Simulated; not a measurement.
# Co22Y11, a composed functional: a self-consistent calculation at fixed positions

Program: an electronic-structure code (development build), plane waves with its own PAW datasets. The cell is a slab in vacuum. It was generated, and needn't be a real material.

## Input

Lengths are in Å, energies in eV and positions fractional. Keys for the starting density, mixing and convergence are left out.

```yaml
crystal:
  lattice:
    - [3.938803, 0.0, 0.0]
    - [-0.075919, 3.75579, 0.0]
    - [0.0, 0.0, 52.97090864]
  atoms:
    - { symbol: Co, position: [0.452013, 0.506592, 0.17219552] }
    - { symbol: Co, position: [0.892315, 0.578786, 0.24575361] }
    - { symbol: Co, position: [0.416343, 0.452928, 0.31049297] }
    - { symbol: Co, position: [0.915247, 0.465205, 0.36758761] }
    - { symbol: Co, position: [0.402307, 0.468234, 0.43318631] }
    - { symbol: Co, position: [0.798424, 0.457084, 0.50147196] }
    - { symbol: Co, position: [0.30931, 0.594778, 0.56311563] }
    - { symbol: Co, position: [0.928497, 0.562091, 0.62705337] }
    - { symbol: Co, position: [0.349639, 0.509141, 0.6896169] }
    - { symbol: Co, position: [0.924744, 0.470867, 0.75630676] }
    - { symbol: Co, position: [0.321962, 0.466597, 0.81466482] }
    - { symbol: Co, position: [0.962607, 0.460824, 0.19382061] }
    - { symbol: Co, position: [0.367869, 0.58475, 0.26779674] }
    - { symbol: Co, position: [0.842764, 0.479765, 0.32990127] }
    - { symbol: Co, position: [0.355353, 0.481188, 0.39120884] }
    - { symbol: Co, position: [0.879957, 0.402176, 0.46259856] }
    - { symbol: Co, position: [0.386007, 0.43536, 0.52197796] }
    - { symbol: Co, position: [0.808475, 0.489835, 0.58304625] }
    - { symbol: Co, position: [0.371856, 0.43966, 0.64458006] }
    - { symbol: Co, position: [0.855721, 0.487127, 0.7132223] }
    - { symbol: Co, position: [0.356105, 0.469237, 0.77510152] }
    - { symbol: Co, position: [0.789334, 0.460249, 0.83953456] }
    - { symbol: "Y", position: [0.870299, 0.993793, 0.16046544] }
    - { symbol: "Y", position: [0.39062, 0.025223, 0.21854698] }
    - { symbol: "Y", position: [0.827198, 0.049418, 0.28817146] }
    - { symbol: "Y", position: [0.434119, 0.00562, 0.35052551] }
    - { symbol: "Y", position: [0.902607, 0.999834, 0.41073539] }
    - { symbol: "Y", position: [0.436546, 0.954402, 0.47699139] }
    - { symbol: "Y", position: [0.808686, 0.994159, 0.54600605] }
    - { symbol: "Y", position: [0.349353, 0.997131, 0.60717489] }
    - { symbol: "Y", position: [0.869952, 0.936465, 0.66936508] }
    - { symbol: "Y", position: [0.379218, 0.933012, 0.73198447] }
    - { symbol: "Y", position: [0.843612, 0.976462, 0.79730386] }
kpoints:
  mp_grid: { grid: [5, 5, 1], shift: [0.5, 0.5, 0.0] }
magnetization:
  spin_polarized: false
scf:
  occupations: { method: fermi_dirac }
  lower_state_search: "off"
hamiltonian:
  pseudopotentials: { kind: paw }
  xc: { exchange: r2scan, correlation: pbe }
efield:
  axis: 3
  dipole_correction: true
basis:
  ecutwfc: 500
```

## Result

- Free energy: -155314.9061 eV per cell, -4706.5123 eV per atom (its zero depends on the PAW datasets)
- Energy extrapolated to zero smearing: -155314.1154 eV per cell
- Valence electrons: 495
- k-points at the start of the run: 13
- Spin: not polarised

Electrons near each atom are the smooth valence density's integral over a sphere (radii in Å: Co 1.39, Y 1.40). The spheres may overlap, only waves up to 11 Å⁻¹ are summed, and the values aren't ionic charges.

| Atom | Electrons |
|---|---|
| Co 1 | 16.87 |
| Co 2 | 16.66 |
| Co 3 | 17.30 |
| Co 4 | 17.31 |
| Co 5 | 16.71 |
| Co 6 | 17.41 |
| Co 7 | 17.00 |
| Co 8 | 17.15 |
| Co 9 | 16.85 |
| Co 10 | 17.21 |
| Co 11 | 16.88 |
| Co 12 | 16.93 |
| Co 13 | 16.82 |
| Co 14 | 17.63 |
| Co 15 | 17.07 |
| Co 16 | 16.96 |
| Co 17 | 17.19 |
| Co 18 | 16.92 |
| Co 19 | 17.11 |
| Co 20 | 16.86 |
| Co 21 | 17.41 |
| Co 22 | 16.28 |
| Y 23 | 9.09 |
| Y 24 | 8.84 |
| Y 25 | 9.00 |
| Y 26 | 9.05 |
| Y 27 | 8.88 |
| Y 28 | 9.01 |
| Y 29 | 9.09 |
| Y 30 | 9.05 |
| Y 31 | 8.97 |
| Y 32 | 8.95 |
| Y 33 | 8.89 |

Long-wave Fourier components of the smooth valence density, as its integral over the cell times exp(-iG·r), in electrons:

| h k l | d, Å | Re | Im |
|---|---|---|---|
| 0 0 1 | 52.971 | -180 | 3.48 |
| 0 0 2 | 26.485 | -106 | -0.36 |
| 0 0 3 | 17.657 | -23.2 | -1.21 |
| 0 0 4 | 13.243 | 22.7 | -10.6 |
| 0 0 5 | 10.594 | 43.2 | 15.0 |
| 0 0 6 | 8.829 | 34.7 | 3.38 |
| 0 0 7 | 7.567 | -8.88 | -8.55 |
| 0 0 8 | 6.621 | -25.2 | -6.88 |
| 0 0 9 | 5.886 | -30.7 | -0.30 |
| 0 0 10 | 5.297 | -7.01 | 14.0 |
| 0 0 11 | 4.816 | 27.3 | 4.73 |
| 0 0 12 | 4.414 | 25.0 | -5.97 |
| 0 0 13 | 4.075 | 6.44 | -29.5 |
| 1 0 0 | 3.938 | -5.20 | 7.84 |

This state isn't known to be the ground state.
